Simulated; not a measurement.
# W, a composed functional: a self-consistent calculation at fixed positions

Program: an electronic-structure code (development build), plane waves with its own PAW datasets. The cell matches entry 9006490 of the Crystallography Open Database, at 0.975 times its volume per atom.

## Input

Lengths are in Å, energies in eV and positions fractional. Keys for the starting density, mixing and convergence are left out.

```yaml
crystal:
  lattice:
    - [-1.57554109, 1.57554109, 1.57554109]
    - [1.57554109, -1.57554109, 1.57554109]
    - [1.57554109, 1.57554109, -1.57554109]
  atoms:
    - { symbol: W, position: [0.0, 0.0, 0.0] }
kpoints:
  mp_grid: { grid: [8, 8, 8], shift: [0.5, 0.5, 0.5] }
magnetization:
  spin_polarized: false
scf:
  occupations: { method: fermi_dirac }
  lower_state_search: "off"
hamiltonian:
  pseudopotentials: { kind: paw }
  xc: { exchange: { rpbe: 0.57, b88: 0.43 }, correlation: pbe }
basis:
  ecutwfc: 420
```

## Result

- Free energy: -10407.9898 eV per cell, -10407.9898 eV per atom (its zero depends on the PAW datasets)
- Energy extrapolated to zero smearing: -10407.9778 eV per cell
- Valence electrons: 14
- k-points at the start of the run: 26
- Spin: not polarised

Electrons near each atom are the smooth valence density's integral over a sphere (radii in Å: W 1.40). The spheres may overlap, only waves up to 11 Å⁻¹ are summed, and the values aren't ionic charges.

| Atom | Electrons |
|---|---|
| W 1 | 12.72 |

Long-wave Fourier components of the smooth valence density, as its integral over the cell times exp(-iG·r), in electrons:

| h k l | d, Å | Re | Im |
|---|---|---|---|
| 0 0 1 | 2.228 | 4.74 | 0.00 |
| 0 1 0 | 2.228 | 4.74 | 0.00 |
| 0 1 -1 | 2.228 | 4.74 | 0.00 |
| 1 0 0 | 2.228 | 4.74 | 0.00 |
| 1 0 -1 | 2.228 | 4.74 | 0.00 |
| 1 -1 0 | 2.228 | 4.74 | 0.00 |
| 1 1 -1 | 1.575 | 2.10 | 0.00 |
| 1 -1 1 | 1.575 | 2.10 | 0.00 |
| 1 -1 -1 | 1.575 | 2.10 | 0.00 |
| 0 2 -1 | 1.286 | 0.98 | 0.00 |
| 1 1 0 | 1.286 | 0.98 | 0.00 |
| 1 1 -2 | 1.286 | 0.98 | 0.00 |
| 2 0 -1 | 1.286 | 0.98 | 0.00 |
| 0 1 1 | 1.286 | 0.98 | 0.00 |

This state isn't known to be the ground state.
